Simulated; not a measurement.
# Se4F4Y4, revPBE: a self-consistent calculation at fixed positions

Program: an electronic-structure code (development build), plane waves with its own PAW datasets. The cell is a crystal's, with a point defect. It was generated, and needn't be a real material.

## Input

Lengths are in Å, energies in eV and positions fractional. Keys for the starting density, mixing and convergence are left out.

```yaml
crystal:
  lattice:
    - [9.689378, 0.006864, 0.000765]
    - [0.004372, 6.338072, 0.094787]
    - [0.000315, 0.06125, 4.048496]
  atoms:
    - { symbol: Se, position: [0.389912, 0.24414, 0.209613] }
    - { symbol: F, position: [0.570342, 0.76494, 0.784191] }
    - { symbol: Se, position: [0.920974, 0.266573, 0.317114] }
    - { symbol: Se, position: [0.076412, 0.711074, 0.739985] }
    - { symbol: "Y", position: [0.154284, 0.03465, 0.270043] }
    - { symbol: "Y", position: [0.839297, 0.960237, 0.770022] }
    - { symbol: "Y", position: [0.674042, 0.443404, 0.235932] }
    - { symbol: "Y", position: [0.295688, 0.553063, 0.77966] }
    - { symbol: F, position: [0.466781, 0.099364, 0.731383] }
    - { symbol: F, position: [0.525265, 0.862272, 0.228595] }
    - { symbol: F, position: [0.966601, 0.416663, 0.74603] }
    - { symbol: Se, position: [0.044812, 0.58288, 0.206273] }
kpoints:
  mp_grid: { grid: [2, 3, 5], shift: [0.0, 0.5, 0.5] }
magnetization:
  spin_polarized: false
scf:
  occupations: { method: fermi_dirac }
  lower_state_search: "off"
hamiltonian:
  pseudopotentials: { kind: paw }
  xc: revpbe
basis:
  ecutwfc: 420
```

## Result

- Free energy: -40542.0499 eV per cell, -3378.5042 eV per atom (its zero depends on the PAW datasets)
- Energy extrapolated to zero smearing: -40541.9254 eV per cell
- Valence electrons: 136
- k-points at the start of the run: 16
- Spin: not polarised

Electrons near each atom are the smooth valence density's integral over a sphere (radii in Å: Se 1.40, F 0.96, Y 1.40). The spheres may overlap, only waves up to 11 Å⁻¹ are summed, and the values aren't ionic charges.

| Atom | Electrons |
|---|---|
| Se 1 | 15.03 |
| F 2 | 6.58 |
| Se 3 | 15.45 |
| Se 4 | 16.02 |
| Y 5 | 8.99 |
| Y 6 | 8.83 |
| Y 7 | 8.70 |
| Y 8 | 9.02 |
| F 9 | 6.61 |
| F 10 | 6.58 |
| F 11 | 6.79 |
| Se 12 | 15.73 |

Long-wave Fourier components of the smooth valence density, as the integral over the cell of the density times exp(-iG·r), in electrons:

| h k l | d, Å | Re | Im |
|---|---|---|---|
| 1 0 0 | 9.689 | 20.4 | -10.3 |
| 0 1 0 | 6.336 | -11.5 | -3.17 |
| 1 1 0 | 5.306 | -13.1 | 10.8 |
| 1 -1 0 | 5.299 | -21.2 | -4.09 |
| 2 0 0 | 4.845 | 34.0 | 2.29 |
| 0 0 1 | 4.047 | 3.78 | -11.5 |
| 2 1 0 | 3.851 | 35.7 | 12.0 |
| 2 -1 0 | 3.846 | -42.5 | 2.27 |
| 1 0 1 | 3.735 | -6.78 | -3.18 |
| 1 0 -1 | 3.734 | -5.81 | -3.78 |
| 0 1 1 | 3.458 | -33.2 | 9.49 |
| 0 1 -1 | 3.365 | 25.8 | 1.42 |
| 1 1 1 | 3.258 | -26.5 | 12.6 |
| 1 -1 -1 | 3.256 | 13.4 | 0.68 |

This state isn't known to be the ground state.
